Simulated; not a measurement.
# ZrCo3B2, PBE with spin-orbit coupling: a self-consistent calculation at fixed positions

Program: an electronic-structure code (development build), plane waves with its own PAW datasets. The cell is strained, with displaced atoms. It was generated, and needn't be a real material.

## Input

Lengths are in Å, energies in eV and positions fractional. Keys for the starting density, mixing and convergence are left out.

```yaml
crystal:
  lattice:
    - [2.439877, 4.232226, -0.00599]
    - [-2.444451, 4.234867, 0.003862]
    - [-0.006165, -0.000769, 3.059025]
  atoms:
    - { symbol: Zr, position: [0.979944, 0.002001, 0.996149] }
    - { symbol: Co, position: [0.510828, 0.502256, 0.491242], spin: 3, spin_axis: [-0.00202, -0.00025, 1.0] }
    - { symbol: Co, position: [0.505237, 0.991517, 0.498034], spin: -3, spin_axis: [-0.00202, -0.00025, 1.0] }
    - { symbol: Co, position: [0.986723, 0.505082, 0.500315], spin: 3, spin_axis: [-0.00202, -0.00025, 1.0] }
    - { symbol: B, position: [0.337462, 0.323243, 0.990156] }
    - { symbol: B, position: [0.668342, 0.661343, 0.009845] }
kpoints:
  mp_grid: { grid: [4, 4, 6], shift: [0.5, 0.0, 0.0] }
magnetization:
  noncollinear: true
  spin_orbit: true
scf:
  occupations: { method: methfessel_paxton, width: 0.0727 }
hamiltonian:
  pseudopotentials: { kind: paw_fr }
  xc: pbe
basis:
  ecutwfc: 420
```

## Result

- Free energy: -19878.9883 eV per cell, -3313.1647 eV per atom (its zero depends on the PAW datasets)
- Energy extrapolated to zero smearing: -19878.9885 eV per cell
- Valence electrons: 69
- k-points at the start of the run: 96
- Spin: spinor wavefunctions
- Total spin moment of the cell: about (0.0, 0.0, 0.1) μB

Electrons near each atom are the smooth valence density's integral over a sphere (radii in Å: Zr 1.40, Co 1.39, B 1.15). The spheres may overlap, only waves up to 11 Å⁻¹ are summed, and the values aren't ionic charges. The spin moments are the program's own, under a smooth weight round each atom that overlaps its neighbours', so an atom can show some of a neighbour's spin and they needn't add up to the total.

| Atom | Electrons | Spin moment (x, y, z), μB |
|---|---|---|
| Zr 1 | 9.97 | 0.00, 0.00, 0.06 |
| Co 2 | 17.52 | 0.00, 0.00, 0.01 |
| Co 3 | 17.54 | 0.00, 0.00, 0.01 |
| Co 4 | 17.53 | 0.00, 0.00, 0.03 |
| B 5 | 3.01 | 0.00, 0.00, 0.00 |
| B 6 | 3.21 | 0.00, 0.00, 0.00 |

Long-wave Fourier components of the smooth valence density, as its integral over the cell times exp(-iG·r), in electrons:

| h k l | d, Å | Re | Im |
|---|---|---|---|
| 1 1 0 | 4.234 | -8.48 | -1.38 |
| 0 1 0 | 4.233 | -8.34 | 1.25 |
| 1 0 0 | 4.229 | -8.48 | 3.76 |
| 0 0 1 | 3.059 | -29.4 | -0.70 |
| 0 1 1 | 2.483 | 15.0 | -0.64 |
| 1 0 -1 | 2.483 | 14.7 | -2.38 |
| 1 1 -1 | 2.480 | 15.0 | 2.62 |
| 1 1 1 | 2.479 | 14.7 | 1.82 |
| 0 1 -1 | 2.475 | 14.7 | -1.80 |
| 1 0 1 | 2.474 | 14.9 | -0.59 |
| 1 2 0 | 2.445 | -4.88 | 1.09 |
| 2 1 0 | 2.443 | -4.84 | 1.12 |
| 1 -1 0 | 2.442 | -4.89 | -0.45 |
| 2 2 0 | 2.117 | 32.6 | 0.55 |

This state isn't known to be the ground state.
